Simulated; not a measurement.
# Ba2Cr2S4Mg2In2, PBE: a self-consistent calculation at fixed positions

Program: an electronic-structure code (development build), plane waves with its own PAW datasets. The cell is a stack of two films. It was generated, and needn't be a real material.

## Input

Lengths are in Å, energies in eV and positions fractional. Keys for the starting density, mixing and convergence are left out.

```yaml
crystal:
  lattice:
    - [4.370384, 0.021663, 0.036551]
    - [0.02347, 4.772332, 0.130848]
    - [0.122093, 0.403428, 14.534664]
  atoms:
    - { symbol: Ba, position: [0.782409, 0.067444, 0.075475] }
    - { symbol: Ba, position: [0.271766, 0.572274, 0.306954] }
    - { symbol: Cr, position: [0.275193, 0.559371, 0.579672] }
    - { symbol: Cr, position: [0.775488, 0.064862, 0.459596] }
    - { symbol: S, position: [0.262928, 0.070389, 0.556845] }
    - { symbol: S, position: [0.774999, 0.565504, 0.486914] }
    - { symbol: S, position: [0.29252, 0.567557, 0.095942] }
    - { symbol: S, position: [0.785003, 0.064374, 0.295772] }
    - { symbol: Mg, position: [0.316493, 0.415958, 0.900264] }
    - { symbol: Mg, position: [0.318725, 0.915007, 0.745866] }
    - { symbol: In, position: [0.828885, 0.425127, 0.744371] }
    - { symbol: In, position: [0.815057, 0.915522, 0.898732] }
kpoints:
  mp_grid: { grid: [4, 4, 2], shift: [0.0, 0.5, 0.5] }
magnetization:
  spin_polarized: false
scf:
  occupations: { method: fermi_dirac }
  lower_state_search: "off"
hamiltonian:
  pseudopotentials: { kind: paw }
  xc: pbe
basis:
  ecutwfc: 420
```

## Result

- Free energy: -37311.7214 eV per cell, -3109.3101 eV per atom (its zero depends on the PAW datasets)
- Energy extrapolated to zero smearing: -37311.4700 eV per cell
- Valence electrons: 118
- k-points at the start of the run: 16
- Spin: not polarised

Electrons near each atom are the smooth valence density's integral over a sphere (radii in Å: Ba 1.40, Cr 1.40, S 1.32, Mg 1.40, In 1.40). The spheres may overlap, only waves up to 11 Å⁻¹ are summed, and the values aren't ionic charges.

| Atom | Electrons |
|---|---|
| Ba 1 | 7.45 |
| Ba 2 | 7.36 |
| Cr 3 | 13.10 |
| Cr 4 | 13.18 |
| S 5 | 5.35 |
| S 6 | 5.38 |
| S 7 | 5.27 |
| S 8 | 5.34 |
| Mg 9 | 8.79 |
| Mg 10 | 8.80 |
| In 11 | 11.40 |
| In 12 | 11.58 |

Long-wave Fourier components of the smooth valence density, as its integral over the cell times exp(-iG·r), in electrons:

| h k l | d, Å | Re | Im |
|---|---|---|---|
| 0 0 1 | 14.517 | -10.9 | 18.3 |
| 0 0 2 | 7.258 | 8.89 | 8.05 |
| 0 0 3 | 4.839 | -11.1 | 0.81 |
| 0 1 0 | 4.767 | -0.47 | 0.41 |
| 0 1 1 | 4.604 | 1.18 | -5.66 |
| 0 1 -1 | 4.457 | 4.97 | 6.39 |
| 1 0 0 | 4.370 | 2.37 | 2.69 |
| 1 0 1 | 4.203 | 6.63 | 2.21 |
| 1 0 -1 | 4.165 | -6.74 | 2.09 |
| 0 1 2 | 4.089 | 8.77 | 8.53 |
| 0 1 -2 | 3.887 | 3.51 | -12.5 |
| 1 0 2 | 3.771 | -16.1 | 8.77 |
| 1 0 -2 | 3.717 | 16.0 | 2.86 |
| 0 0 4 | 3.629 | 5.57 | -5.83 |

This state isn't known to be the ground state.
